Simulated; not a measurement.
# SnFS4Cu2, r2SCAN: a self-consistent calculation at fixed positions

Program: an electronic-structure code (development build), plane waves with its own PAW datasets. The cell is a known structure type with other elements put in, at an estimated volume. It was generated, and needn't be a real material.

## Input

Lengths are in Å, energies in eV and positions fractional. Keys for the starting density, mixing and convergence are left out.

```yaml
crystal:
  lattice:
    - [0.0, 5.400443, 0.0]
    - [5.400443, 0.0, 0.0]
    - [2.700222, 2.700222, -5.399342]
  atoms:
    - { symbol: Sn, position: [0.5, 0.5, 0.0] }
    - { symbol: F, position: [0.0, 0.0, 0.0] }
    - { symbol: S, position: [0.3753, 0.3753, 0.7336] }
    - { symbol: S, position: [0.6247, 0.1089, 0.2664] }
    - { symbol: S, position: [0.8911, 0.8911, 0.7336] }
    - { symbol: S, position: [0.1089, 0.6247, 0.2664] }
    - { symbol: Cu, position: [0.75, 0.25, 0.5] }
    - { symbol: Cu, position: [0.25, 0.75, 0.5] }
kpoints:
  mp_grid: { grid: [4, 4, 4], shift: [0.0, 0.0, 0.0] }
magnetization:
  spin_polarized: false
scf:
  occupations: { method: fermi_dirac }
  lower_state_search: "off"
hamiltonian:
  pseudopotentials: { kind: paw }
  xc: r2scan
basis:
  ecutwfc: 500
```

## Result

- Free energy: -23732.8153 eV per cell, -2966.6019 eV per atom (its zero depends on the PAW datasets)
- Energy extrapolated to zero smearing: -23732.7200 eV per cell
- Valence electrons: 83
- k-points at the start of the run: 13
- Spin: not polarised

Electrons near each atom are the smooth valence density's integral over a sphere (radii in Å: Sn 1.40, F 0.96, S 1.32, Cu 1.40). The spheres may overlap, only waves up to 11 Å⁻¹ are summed, and the values aren't ionic charges.

| Atom | Electrons |
|---|---|
| Sn 1 | 12.32 |
| F 2 | 6.61 |
| S 3 | 5.30 |
| S 4 | 5.30 |
| S 5 | 5.30 |
| S 6 | 5.30 |
| Cu 7 | 18.75 |
| Cu 8 | 18.75 |

Long-wave Fourier components of the smooth valence density, as its integral over the cell times exp(-iG·r), in electrons:

| h k l | d, Å | Re | Im |
|---|---|---|---|
| 0 0 1 | 5.399 | -18.6 | 0.00 |
| 0 1 0 | 4.830 | -3.86 | 0.00 |
| 1 0 0 | 4.830 | -3.86 | 0.00 |
| 0 1 1 | 4.830 | -3.86 | 0.00 |
| 1 0 1 | 4.830 | -3.86 | 0.00 |
| 1 -1 0 | 3.819 | -16.2 | 0.00 |
| 1 1 1 | 3.819 | -16.2 | 0.00 |
| 1 1 0 | 3.118 | 43.4 | 10.9 |
| 1 1 2 | 3.118 | 43.4 | -10.9 |
| 1 -1 1 | 3.118 | 43.4 | 10.9 |
| 1 -1 -1 | 3.118 | 43.4 | -10.9 |
| 0 1 2 | 2.995 | -2.92 | 0.00 |
| 0 1 -1 | 2.995 | -2.92 | 0.00 |
| 1 0 2 | 2.995 | -2.92 | 0.00 |

This state isn't known to be the ground state.
